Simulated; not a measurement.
# Si4Fe8V4, PBE: a self-consistent calculation at fixed positions

Program: an electronic-structure code (development build), plane waves with its own PAW datasets. The cell is strained, with displaced atoms. It was generated, and needn't be a real material.

## Input

Lengths are in Å, energies in eV and positions fractional. Keys for the starting density, mixing and convergence are left out.

```yaml
crystal:
  lattice:
    - [-5.821827, -0.020636, -0.002264]
    - [0.002264, -0.11848, 5.470726]
    - [2.932681, 5.586561, 2.618015]
  atoms:
    - { symbol: Si, position: [0.734321, 0.252756, 0.497026] }
    - { symbol: Si, position: [0.234859, 0.758796, 0.499443] }
    - { symbol: Si, position: [0.989194, 0.504227, 0.995565] }
    - { symbol: Si, position: [0.499881, 0.00217, 0.001822] }
    - { symbol: Fe, position: [0.872429, 0.109788, 0.258796] }
    - { symbol: Fe, position: [0.363632, 0.62044, 0.248054] }
    - { symbol: Fe, position: [0.610976, 0.861932, 0.750438] }
    - { symbol: Fe, position: [0.128302, 0.393362, 0.740984] }
    - { symbol: Fe, position: [0.625245, 0.384061, 0.745408] }
    - { symbol: Fe, position: [0.139121, 0.873946, 0.762129] }
    - { symbol: Fe, position: [0.885308, 0.615448, 0.256645] }
    - { symbol: Fe, position: [0.373954, 0.122072, 0.258011] }
    - { symbol: V, position: [0.008417, 0.02281, 0.98463] }
    - { symbol: V, position: [0.518148, 0.494952, 0.022336] }
    - { symbol: V, position: [0.720261, 0.748704, 0.487699] }
    - { symbol: V, position: [0.260523, 0.251138, 0.504353] }
kpoints:
  mp_grid: { grid: [4, 4, 3], shift: [0.0, 0.5, 0.0] }
magnetization:
  spin_polarized: false
scf:
  occupations: { method: fermi_dirac }
  lower_state_search: "off"
hamiltonian:
  pseudopotentials: { kind: paw }
  xc: pbe
basis:
  ecutwfc: 420
```

## Result

- Free energy: -50043.7921 eV per cell, -3127.7370 eV per atom (its zero depends on the PAW datasets)
- Energy extrapolated to zero smearing: -50043.4846 eV per cell
- Valence electrons: 196
- k-points at the start of the run: 24
- Spin: not polarised

Electrons near each atom are the smooth valence density's integral over a sphere (radii in Å: Si 1.40, Fe 1.40, V 1.40). The spheres may overlap, only waves up to 11 Å⁻¹ are summed, and the values aren't ionic charges.

| Atom | Electrons |
|---|---|
| Si 1 | 3.96 |
| Si 2 | 4.07 |
| Si 3 | 3.95 |
| Si 4 | 3.95 |
| Fe 5 | 16.32 |
| Fe 6 | 16.44 |
| Fe 7 | 16.37 |
| Fe 8 | 16.31 |
| Fe 9 | 16.41 |
| Fe 10 | 16.32 |
| Fe 11 | 16.36 |
| Fe 12 | 16.44 |
| V 13 | 12.70 |
| V 14 | 12.79 |
| V 15 | 12.79 |
| V 16 | 12.81 |

Long-wave Fourier components of the smooth valence density, as the integral over the cell of the density times exp(-iG·r), in electrons:

| h k l | d, Å | Re | Im |
|---|---|---|---|
| 0 0 1 | 5.631 | -2.18 | -1.08 |
| 1 0 -1 | 5.187 | 0.61 | 0.39 |
| 1 0 0 | 5.157 | -3.42 | -2.55 |
| 0 1 0 | 5.003 | -2.51 | 1.08 |
| 0 1 1 | 4.838 | -0.22 | 0.15 |
| 1 -1 -1 | 3.987 | -0.02 | -0.65 |
| 1 1 0 | 3.983 | 0.09 | -3.56 |
| 1 1 -1 | 3.309 | 27.0 | -2.14 |
| 1 -1 0 | 3.295 | 26.9 | 0.10 |
| 1 -1 -2 | 3.215 | 29.0 | -0.02 |
| 1 1 1 | 3.198 | 35.4 | -1.46 |
| 1 0 -2 | 3.166 | 0.37 | -2.68 |
| 0 1 -1 | 3.158 | 1.83 | 0.78 |
| 1 0 1 | 3.145 | 3.74 | -0.69 |

This state isn't known to be the ground state. Spin polarisation was switched off, and a magnetic state may lie much lower.
